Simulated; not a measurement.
# CsP3Zn4, r2SCAN: a self-consistent calculation at fixed positions

Program: an electronic-structure code (development build), plane waves with its own PAW datasets. The cell is a slab in vacuum. It was generated, and needn't be a real material.

## Input

Lengths are in Å, energies in eV and positions fractional. Keys for the starting density, mixing and convergence are left out.

```yaml
crystal:
  lattice:
    - [4.015893, 0.0, 0.0]
    - [0.335532, 10.941016, 0.0]
    - [0.0, 0.0, 20.22039363]
  atoms:
    - { symbol: Cs, position: [0.965566, 0.489544, 0.42036768] }
    - { symbol: P, position: [0.496095, 0.25136, 0.47448235] }
    - { symbol: P, position: [0.490171, 0.627532, 0.56034234] }
    - { symbol: P, position: [0.004859, 0.938289, 0.52093838] }
    - { symbol: Zn, position: [0.012364, 0.125843, 0.45299303] }
    - { symbol: Zn, position: [0.49555, 0.073359, 0.53889946] }
    - { symbol: Zn, position: [0.995087, 0.743739, 0.57963232] }
    - { symbol: Zn, position: [0.515488, 0.807353, 0.49118972] }
kpoints:
  mp_grid: { grid: [5, 2, 1], shift: [0.0, 0.5, 0.0] }
magnetization:
  spin_polarized: false
scf:
  occupations: { method: fermi_dirac }
  lower_state_search: "off"
hamiltonian:
  pseudopotentials: { kind: paw }
  xc: r2scan
efield:
  axis: 3
  dipole_correction: true
basis:
  ecutwfc: 500
```

## Result

- Free energy: -21265.2754 eV per cell, -2658.1594 eV per atom (its zero depends on the PAW datasets)
- Energy extrapolated to zero smearing: -21265.2561 eV per cell
- Valence electrons: 72
- k-points at the start of the run: 5
- Spin: not polarised

Electrons near each atom are the smooth valence density's integral over a sphere (radii in Å: Cs 1.40, P 1.39, Zn 1.40). The spheres may overlap, only waves up to 11 Å⁻¹ are summed, and the values aren't ionic charges.

| Atom | Electrons |
|---|---|
| Cs 1 | 6.67 |
| P 2 | 4.40 |
| P 3 | 4.36 |
| P 4 | 4.60 |
| Zn 5 | 11.22 |
| Zn 6 | 11.22 |
| Zn 7 | 11.27 |
| Zn 8 | 11.17 |

Long-wave Fourier components of the smooth valence density, as its integral over the cell times exp(-iG·r), in electrons:

| h k l | d, Å | Re | Im |
|---|---|---|---|
| 0 0 1 | 20.220 | -67.2 | 2.07 |
| 0 1 0 | 10.941 | 15.1 | 8.82 |
| 0 0 2 | 10.110 | 54.1 | -3.68 |
| 0 1 1 | 9.623 | -24.1 | -5.08 |
| 0 1 -1 | 9.623 | -7.05 | -10.4 |
| 0 1 2 | 7.425 | 31.3 | 0.50 |
| 0 1 -2 | 7.425 | 1.88 | 9.25 |
| 0 0 3 | 6.740 | -36.8 | 4.42 |
| 0 1 3 | 5.739 | -34.2 | 3.34 |
| 0 1 -3 | 5.739 | -0.04 | -6.12 |
| 0 2 0 | 5.471 | -7.43 | -13.1 |
| 0 2 1 | 5.281 | 8.14 | 7.14 |
| 0 2 -1 | 5.281 | 5.89 | 16.9 |
| 0 0 4 | 5.055 | 19.3 | -3.95 |

This state isn't known to be the ground state.
